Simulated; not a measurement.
# Pd2Tb3, r2SCAN: a self-consistent calculation at fixed positions

Program: an electronic-structure code (development build), plane waves with its own PAW datasets. The system is an isolated atom, molecule or cluster in a periodic box.

## Input

Lengths are in Å, energies in eV and positions fractional. Keys for the starting density, mixing and convergence are left out.

```yaml
crystal:
  lattice:
    - [15.456428, 0.0, 0.0]
    - [0.0, 16.516898, 0.0]
    - [0.0, 0.0, 14.365585]
  atoms:
    - { symbol: Pd, position: [0.525191025, 0.494718839, 0.450311786] }
    - { symbol: Tb, position: [0.590335918, 0.326430216, 0.493866567] }
    - { symbol: Tb, position: [0.532108505, 0.592656, 0.62468536] }
    - { symbol: Tb, position: [0.348826694, 0.479903562, 0.37531464] }
    - { symbol: Pd, position: [0.651173306, 0.673569784, 0.481795514] }
kpoints:
  mp_grid: { grid: [1, 1, 1], shift: [0.0, 0.0, 0.0] }
magnetization:
  spin_polarized: false
scf:
  occupations: { method: gaussian, width: 0.0771 }
  lower_state_search: standard
hamiltonian:
  pseudopotentials: { kind: paw }
  xc: r2scan
basis:
  ecutwfc: 500
```

## Result

- Free energy: -43815.7355 eV per cell, -8763.1471 eV per atom (its zero depends on the PAW datasets)
- Energy extrapolated to zero smearing: -43815.6439 eV per cell
- Valence electrons: 93
- k-points at the start of the run: 1
- Spin: not polarised

Electrons near each atom are the smooth valence density's integral over a sphere (radii in Å: Pd 1.40, Tb 1.40). The spheres may overlap, only waves up to 11 Å⁻¹ are summed, and the values aren't ionic charges.

| Atom | Electrons |
|---|---|
| Pd 1 | 17.14 |
| Tb 2 | 16.67 |
| Tb 3 | 16.71 |
| Tb 4 | 16.68 |
| Pd 5 | 17.02 |

Long-wave Fourier components of the smooth valence density, as its integral over the cell times exp(-iG·r), in electrons:

| h k l | d, Å | Re | Im |
|---|---|---|---|
| 0 1 0 | 16.517 | -68.4 | 6.64 |
| 1 0 0 | 15.456 | -72.2 | 15.9 |
| 0 0 1 | 14.366 | -79.0 | -8.27 |
| 1 1 0 | 11.286 | 46.3 | -5.71 |
| 1 -1 0 | 11.286 | 62.0 | 0.99 |
| 0 1 1 | 10.839 | 48.7 | 4.27 |
| 0 1 -1 | 10.839 | 63.8 | -13.1 |
| 1 0 1 | 10.523 | 51.5 | -16.4 |
| 1 0 -1 | 10.523 | 71.5 | -20.7 |
| 1 1 1 | 8.875 | -21.0 | 4.26 |
| 1 1 -1 | 8.875 | -55.8 | 8.66 |
| 1 -1 1 | 8.875 | -48.4 | 0.39 |
| 1 -1 -1 | 8.875 | -54.7 | 8.49 |
| 0 2 0 | 8.258 | 21.0 | -10.1 |

This state isn't known to be the ground state.
